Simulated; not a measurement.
# Si6Nb3, a composed functional: a self-consistent calculation at fixed positions

Program: an electronic-structure code (development build), plane waves with its own PAW datasets. The cell matches entry 1539276 of the Crystallography Open Database, at 0.996 times its volume per atom.

## Input

Lengths are in Å, energies in eV and positions fractional. Keys for the starting density, mixing and convergence are left out.

```yaml
crystal:
  lattice:
    - [4.78719757, 0.0, 0.0]
    - [-2.39359879, 4.14583892, 0.0]
    - [0.0, 0.0, 6.57965056]
  atoms:
    - { symbol: Si, position: [0.167, 0.334, 0.0] }
    - { symbol: Si, position: [0.833, 0.167, 0.66667] }
    - { symbol: Si, position: [0.666, 0.833, 0.33333] }
    - { symbol: Si, position: [0.833, 0.666, 0.0] }
    - { symbol: Si, position: [0.167, 0.833, 0.66667] }
    - { symbol: Si, position: [0.334, 0.167, 0.33333] }
    - { symbol: Nb, position: [0.5, 0.0, 0.0] }
    - { symbol: Nb, position: [0.5, 0.5, 0.66667] }
    - { symbol: Nb, position: [0.0, 0.5, 0.33333] }
kpoints:
  mp_grid: { grid: [4, 4, 3], shift: [0.0, 0.0, 0.0] }
magnetization:
  spin_polarized: false
scf:
  occupations: { method: fermi_dirac }
  lower_state_search: "off"
hamiltonian:
  pseudopotentials: { kind: paw }
  xc:
    exchange: { pbe: { weight: 1.0, kappa: 0.782, mu: 0.2774 } }
    correlation: pbesol
basis:
  ecutwfc: 420
```

## Result

- Free energy: -17672.2677 eV per cell, -1963.5853 eV per atom (its zero depends on the PAW datasets)
- Energy extrapolated to zero smearing: -17672.1997 eV per cell
- Valence electrons: 63
- k-points at the start of the run: 8
- Spin: not polarised

Electrons near each atom are the smooth valence density's integral over a sphere (radii in Å: Si 1.40, Nb 1.40). The spheres may overlap, only waves up to 11 Å⁻¹ are summed, and the values aren't ionic charges.

| Atom | Electrons |
|---|---|
| Si 1 | 3.67 |
| Si 2 | 3.67 |
| Si 3 | 3.67 |
| Si 4 | 3.67 |
| Si 5 | 3.67 |
| Si 6 | 3.67 |
| Nb 7 | 11.66 |
| Nb 8 | 11.65 |
| Nb 9 | 11.65 |

Long-wave Fourier components of the smooth valence density, as its integral over the cell times exp(-iG·r), in electrons:

| h k l | d, Å | Re | Im |
|---|---|---|---|
| 0 1 0 | 4.146 | -7.01 | 0.00 |
| 1 -1 0 | 4.146 | -7.01 | 0.00 |
| 1 0 0 | 4.146 | -7.01 | 0.00 |
| 0 1 1 | 3.508 | 12.9 | 0.00 |
| 0 1 -1 | 3.508 | 12.9 | 0.00 |
| 1 0 1 | 3.508 | -6.43 | -11.1 |
| 1 0 -1 | 3.508 | -6.43 | 11.1 |
| 1 -1 1 | 3.508 | -6.43 | 11.1 |
| 1 -1 -1 | 3.508 | -6.43 | -11.1 |
| 0 1 2 | 2.577 | 9.97 | 0.00 |
| 0 1 -2 | 2.577 | 9.97 | 0.00 |
| 1 0 2 | 2.577 | -4.99 | 8.64 |
| 1 0 -2 | 2.577 | -4.99 | -8.64 |
| 1 -1 2 | 2.577 | -4.99 | -8.64 |

This state isn't known to be the ground state.
